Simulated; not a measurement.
# Li3LaBi2, r2SCAN: a self-consistent calculation at fixed positions

Program: an electronic-structure code (development build), plane waves with its own PAW datasets. The cell is strained, with displaced atoms. It was generated, and needn't be a real material.

## Input

Lengths are in Å, energies in eV and positions fractional. Keys for the starting density, mixing and convergence are left out.

```yaml
crystal:
  lattice:
    - [4.767678, 0.00166, 0.021886]
    - [-2.382401, 4.118362, -0.006229]
    - [0.035117, 0.008733, 7.502408]
  atoms:
    - { symbol: Li, position: [0.338495, 0.656319, 0.631701] }
    - { symbol: Li, position: [0.670671, 0.326847, 0.362643] }
    - { symbol: Li, position: [0.008635, 0.997675, 0.477537] }
    - { symbol: La, position: [0.006035, 0.013927, 0.979806] }
    - { symbol: Bi, position: [0.306097, 0.615019, 0.228702] }
    - { symbol: Bi, position: [0.650094, 0.299162, 0.729384] }
kpoints:
  mp_grid: { grid: [4, 5, 3], shift: [0.0, 0.5, 0.0] }
magnetization:
  spin_polarized: false
scf:
  occupations: { method: fermi_dirac, width: 0.0336 }
  lower_state_search: "off"
hamiltonian:
  pseudopotentials: { kind: paw }
  xc: r2scan
basis:
  ecutwfc: 500
```

## Result

- Free energy: -31707.2978 eV per cell, -5284.5496 eV per atom (its zero depends on the PAW datasets)
- Energy extrapolated to zero smearing: -31707.2978 eV per cell
- Valence electrons: 50
- k-points at the start of the run: 31
- Spin: not polarised

Electrons near each atom are the smooth valence density's integral over a sphere (radii in Å: Li 1.40, La 1.40, Bi 1.40). The spheres may overlap, only waves up to 11 Å⁻¹ are summed, and the values aren't ionic charges.

| Atom | Electrons |
|---|---|
| Li 1 | 2.68 |
| Li 2 | 2.69 |
| Li 3 | 2.45 |
| La 4 | 8.15 |
| Bi 5 | 13.05 |
| Bi 6 | 13.08 |

Long-wave Fourier components of the smooth valence density, as its integral over the cell times exp(-iG·r), in electrons:

| h k l | d, Å | Re | Im |
|---|---|---|---|
| 0 0 1 | 7.502 | 2.85 | 0.70 |
| 1 0 0 | 4.128 | -3.86 | -1.66 |
| 1 -1 0 | 4.125 | -4.02 | 1.67 |
| 0 1 0 | 4.119 | -5.18 | -3.73 |
| 0 0 2 | 3.751 | -12.3 | -3.20 |
| 1 0 1 | 3.631 | -9.10 | -4.27 |
| 1 -1 1 | 3.625 | 18.6 | 0.85 |
| 0 1 1 | 3.614 | 16.6 | 6.04 |
| 0 1 -1 | 3.607 | -8.74 | -2.92 |
| 1 -1 -1 | 3.604 | -8.96 | 3.99 |
| 1 0 -1 | 3.602 | 18.7 | -0.29 |
| 1 0 2 | 2.789 | 8.45 | 3.74 |
| 1 -1 2 | 2.785 | 15.3 | 2.17 |
| 0 1 2 | 2.777 | 15.1 | 5.44 |

This state isn't known to be the ground state.
